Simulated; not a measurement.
# Ge4, revPBE: a self-consistent calculation at fixed positions

Program: an electronic-structure code (development build), plane waves with its own PAW datasets. The cell is a known structure type with other elements put in, at an estimated volume, with no exact symmetry. It was generated, and needn't be a real material.

## Input

Lengths are in Å, energies in eV and positions fractional. Keys for the starting density, mixing and convergence are left out.

```yaml
crystal:
  lattice:
    - [4.44146973, -0.04898148, -0.08059821]
    - [-0.04898148, 4.36558209, -0.11826259]
    - [-0.0772904, -0.1134085, 4.17650122]
  atoms:
    - { symbol: Ge, position: [0.009432, 0.54985, 0.473565] }
    - { symbol: Ge, position: [0.513215, 0.034885, 0.497478] }
    - { symbol: Ge, position: [0.989489, 0.972632, 0.978364] }
    - { symbol: Ge, position: [0.486911, 0.542705, 0.021113] }
kpoints:
  mp_grid: { grid: [4, 4, 4], shift: [0.5, 0.5, 0.0] }
magnetization:
  spin_polarized: false
scf:
  occupations: { method: fermi_dirac }
  lower_state_search: "off"
hamiltonian:
  pseudopotentials: { kind: paw }
  xc: revpbe
basis:
  ecutwfc: 420
```

## Result

- Free energy: -17194.9246 eV per cell, -4298.7312 eV per atom (its zero depends on the PAW datasets)
- Energy extrapolated to zero smearing: -17194.9029 eV per cell
- Valence electrons: 56
- k-points at the start of the run: 32
- Spin: not polarised

Electrons near each atom are the smooth valence density's integral over a sphere (radii in Å: Ge 1.40). The spheres may overlap, only waves up to 11 Å⁻¹ are summed, and the values aren't ionic charges.

| Atom | Electrons |
|---|---|
| Ge 1 | 12.67 |
| Ge 2 | 12.65 |
| Ge 3 | 12.69 |
| Ge 4 | 12.65 |

Long-wave Fourier components of the smooth valence density, as its integral over the cell times exp(-iG·r), in electrons:

| h k l | d, Å | Re | Im |
|---|---|---|---|
| 1 0 0 | 4.438 | 0.04 | 0.09 |
| 0 1 0 | 4.360 | 0.52 | 6.01 |
| 0 0 1 | 4.170 | -0.03 | -1.99 |
| 1 -1 0 | 3.148 | -0.24 | -1.47 |
| 0 1 -1 | 3.099 | -0.74 | -0.56 |
| 1 0 -1 | 3.098 | 0.40 | -1.55 |
| 1 1 0 | 3.074 | 0.68 | 6.97 |
| 1 0 1 | 2.983 | -0.16 | 0.74 |
| 0 1 1 | 2.934 | 0.41 | 7.09 |
| 1 1 -1 | 2.554 | 33.1 | -6.75 |
| 1 -1 1 | 2.528 | 33.5 | 6.96 |
| 1 -1 -1 | 2.497 | 32.9 | 3.70 |
| 1 1 1 | 2.401 | 31.8 | -3.62 |
| 2 0 0 | 2.219 | 31.2 | 0.09 |

This state isn't known to be the ground state.
